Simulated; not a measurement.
# B2Co3Hf, PBE: a self-consistent calculation at fixed positions

Program: an electronic-structure code (development build), plane waves with its own PAW datasets. The cell is strained, with displaced atoms. It was generated, and needn't be a real material.

## Input

Lengths are in Å, energies in eV and positions fractional. Keys for the starting density, mixing and convergence are left out.

```yaml
crystal:
  lattice:
    - [2.541174, 4.201416, 0.019795]
    - [-2.36449, 4.099408, 0.034703]
    - [-0.009352, 0.019737, 3.063361]
  atoms:
    - { symbol: B, position: [0.316598, 0.309834, 0.992479] }
    - { symbol: B, position: [0.665797, 0.695836, 0.982741] }
    - { symbol: Co, position: [0.481228, 0.513582, 0.483434] }
    - { symbol: Co, position: [0.493494, 0.021457, 0.513054] }
    - { symbol: Co, position: [0.010056, 0.501039, 0.507546] }
    - { symbol: Hf, position: [0.986878, 0.981048, 0.979391] }
kpoints:
  mp_grid: { grid: [4, 4, 6], shift: [0.0, 0.0, 0.5] }
magnetization:
  spin_polarized: false
scf:
  occupations: { method: fermi_dirac }
  lower_state_search: "off"
hamiltonian:
  pseudopotentials: { kind: paw }
  xc: pbe
basis:
  ecutwfc: 420
```

## Result

- Free energy: -31414.5425 eV per cell, -5235.7571 eV per atom (its zero depends on the PAW datasets)
- Energy extrapolated to zero smearing: -31414.4900 eV per cell
- Valence electrons: 83
- k-points at the start of the run: 48
- Spin: not polarised

Electrons near each atom are the smooth valence density's integral over a sphere (radii in Å: B 1.15, Co 1.39, Hf 1.40). The spheres may overlap, only waves up to 11 Å⁻¹ are summed, and the values aren't ionic charges.

| Atom | Electrons |
|---|---|
| B 1 | 3.25 |
| B 2 | 3.07 |
| Co 3 | 17.35 |
| Co 4 | 17.81 |
| Co 5 | 17.56 |
| Hf 6 | 23.99 |

Long-wave Fourier components of the smooth valence density, as its integral over the cell times exp(-iG·r), in electrons:

| h k l | d, Å | Re | Im |
|---|---|---|---|
| 1 0 0 | 4.300 | 4.51 | -1.62 |
| 1 1 0 | 4.147 | 3.21 | 6.89 |
| 0 1 0 | 4.145 | 4.61 | 1.87 |
| 0 0 1 | 3.063 | -17.9 | 2.86 |
| 1 0 1 | 2.496 | 24.9 | 6.34 |
| 1 0 -1 | 2.494 | 25.5 | 1.04 |
| 1 1 1 | 2.480 | 24.1 | -0.13 |
| 0 1 1 | 2.478 | 25.3 | 5.69 |
| 2 1 0 | 2.453 | 5.04 | 3.58 |
| 1 -1 0 | 2.451 | 5.39 | 0.51 |
| 0 1 -1 | 2.449 | 25.2 | -1.17 |
| 1 1 -1 | 2.449 | 24.7 | 1.58 |
| 1 2 0 | 2.366 | 4.54 | 6.83 |
| 2 0 0 | 2.150 | 42.2 | 3.99 |

This state isn't known to be the ground state.
